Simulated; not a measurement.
# BaN2O3, a composed functional: a self-consistent calculation at fixed positions

Program: an electronic-structure code (development build), plane waves with its own PAW datasets. The cell is a known structure type with other elements put in, then strained and with its atoms displaced. It was generated, and needn't be a real material.

## Input

Lengths are in Å, energies in eV and positions fractional. Keys for the starting density, mixing and convergence are left out.

```yaml
crystal:
  lattice:
    - [-0.008583, -0.03815, 3.436985]
    - [-0.01869, -4.048817, 0.047097]
    - [5.308592, 2.066856, -1.755291]
  atoms:
    - { symbol: Ba, position: [0.515383, 0.003187, 0.002272] }
    - { symbol: "N", position: [0.182599, 0.686511, 0.379562] }
    - { symbol: "N", position: [0.815869, 0.314699, 0.625499] }
    - { symbol: O, position: [0.203619, 0.207417, 0.407563] }
    - { symbol: O, position: [0.785075, 0.798674, 0.600454] }
    - { symbol: O, position: [0.996047, 0.505019, 0.996941] }
kpoints:
  mp_grid: { grid: [6, 5, 4], shift: [0.5, 0.0, 0.5] }
magnetization:
  spin_polarized: false
scf:
  occupations: { method: fermi_dirac }
  lower_state_search: "off"
hamiltonian:
  pseudopotentials: { kind: paw }
  xc:
    exchange: { pbe: { weight: 1.0, kappa: 1.08, mu: 0.2634 } }
    correlation: lda
basis:
  ecutwfc: 420
```

## Result

- Free energy: -8577.8205 eV per cell, -1429.6367 eV per atom (its zero depends on the PAW datasets)
- Energy extrapolated to zero smearing: -8577.7544 eV per cell
- Valence electrons: 38
- k-points at the start of the run: 60
- Spin: not polarised

Electrons near each atom are the smooth valence density's integral over a sphere (radii in Å: Ba 1.40, N 1.02, O 0.95). The spheres may overlap, only waves up to 11 Å⁻¹ are summed, and the values aren't ionic charges.

| Atom | Electrons |
|---|---|
| Ba 1 | 7.48 |
| N 2 | 4.21 |
| N 3 | 4.21 |
| O 4 | 5.38 |
| O 5 | 5.38 |
| O 6 | 5.54 |

Long-wave Fourier components of the smooth valence density, as its integral over the cell times exp(-iG·r), in electrons:

| h k l | d, Å | Re | Im |
|---|---|---|---|
| 0 0 1 | 5.295 | -2.79 | 0.33 |
| 0 1 -1 | 3.792 | 0.32 | 0.20 |
| 0 1 0 | 3.770 | -0.22 | 0.03 |
| 1 0 -1 | 3.273 | 6.24 | 0.60 |
| 1 0 0 | 3.264 | 5.84 | 0.59 |
| 0 1 -2 | 2.672 | -2.68 | 0.25 |
| 1 1 -1 | 2.650 | -4.42 | 0.61 |
| 0 1 1 | 2.649 | -2.50 | 0.13 |
| 0 0 2 | 2.647 | 9.83 | -0.07 |
| 1 -1 0 | 2.591 | -4.20 | 0.34 |
| 1 0 -2 | 2.468 | -9.17 | -0.60 |
| 1 0 1 | 2.456 | -8.86 | 0.39 |
| 1 1 -2 | 2.378 | -7.61 | 0.09 |
| 1 1 0 | 2.360 | -8.39 | 0.17 |

This state isn't known to be the ground state.
